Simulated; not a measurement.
# LiAuI6, PBEsol: a self-consistent calculation at fixed positions

Program: an electronic-structure code (development build), plane waves with its own PAW datasets. The cell is a known structure type with other elements put in, at an estimated volume. It was generated, and needn't be a real material.

## Input

Lengths are in Å, energies in eV and positions fractional. Keys for the starting density, mixing and convergence are left out.

```yaml
crystal:
  lattice:
    - [3.770523, 6.530732, 0.0]
    - [-3.770523, 6.530732, 0.0]
    - [0.0, -4.353821, 6.789101]
  atoms:
    - { symbol: Li, position: [0.5, 0.5, 0.5] }
    - { symbol: Au, position: [0.0, 0.0, 0.0] }
    - { symbol: I, position: [0.2352, 0.8902, 0.7615] }
    - { symbol: I, position: [0.6361, 0.2352, 0.7615] }
    - { symbol: I, position: [0.8902, 0.6361, 0.7615] }
    - { symbol: I, position: [0.7648, 0.1098, 0.2385] }
    - { symbol: I, position: [0.3639, 0.7648, 0.2385] }
    - { symbol: I, position: [0.1098, 0.3639, 0.2385] }
kpoints:
  mp_grid: { grid: [3, 3, 3], shift: [0.0, 0.0, 0.0] }
magnetization:
  spin_polarized: false
scf:
  occupations: { method: methfessel_paxton, width: 0.0161 }
  lower_state_search: "off"
hamiltonian:
  pseudopotentials: { kind: paw }
  xc: pbesol
basis:
  ecutwfc: 420
```

## Result

- Free energy: -57804.3123 eV per cell, -7225.5390 eV per atom (its zero depends on the PAW datasets)
- Energy extrapolated to zero smearing: -57804.3123 eV per cell
- Valence electrons: 124
- k-points at the start of the run: 6
- Spin: not polarised

Electrons near each atom are the smooth valence density's integral over a sphere (radii in Å: Li 1.40, Au 1.40, I 1.40). The spheres may overlap, only waves up to 11 Å⁻¹ are summed, and the values aren't ionic charges.

| Atom | Electrons |
|---|---|
| Li 1 | 2.36 |
| Au 2 | 17.74 |
| I 3 | 14.99 |
| I 4 | 14.99 |
| I 5 | 14.99 |
| I 6 | 14.99 |
| I 7 | 14.99 |
| I 8 | 14.99 |

Long-wave Fourier components of the smooth valence density, as its integral over the cell times exp(-iG·r), in electrons:

| h k l | d, Å | Re | Im |
|---|---|---|---|
| 0 0 1 | 6.789 | 21.1 | 0.00 |
| 1 0 0 | 6.219 | 20.4 | 0.00 |
| 1 1 -1 | 6.219 | 20.4 | 0.00 |
| 0 1 0 | 6.219 | 20.4 | 0.00 |
| 1 0 -1 | 5.497 | 29.9 | 0.00 |
| 0 1 -1 | 5.497 | 29.9 | 0.00 |
| 1 1 0 | 5.497 | 29.9 | 0.00 |
| 1 1 -2 | 4.016 | 6.53 | 0.00 |
| 1 0 1 | 4.016 | 6.53 | 0.00 |
| 0 1 1 | 4.016 | 6.53 | 0.00 |
| 2 1 -1 | 3.771 | -17.8 | 0.00 |
| 1 -1 0 | 3.771 | -17.8 | 0.00 |
| 1 2 -1 | 3.771 | -17.8 | 0.00 |
| 1 0 -2 | 3.456 | 7.64 | 0.00 |

This state isn't known to be the ground state.
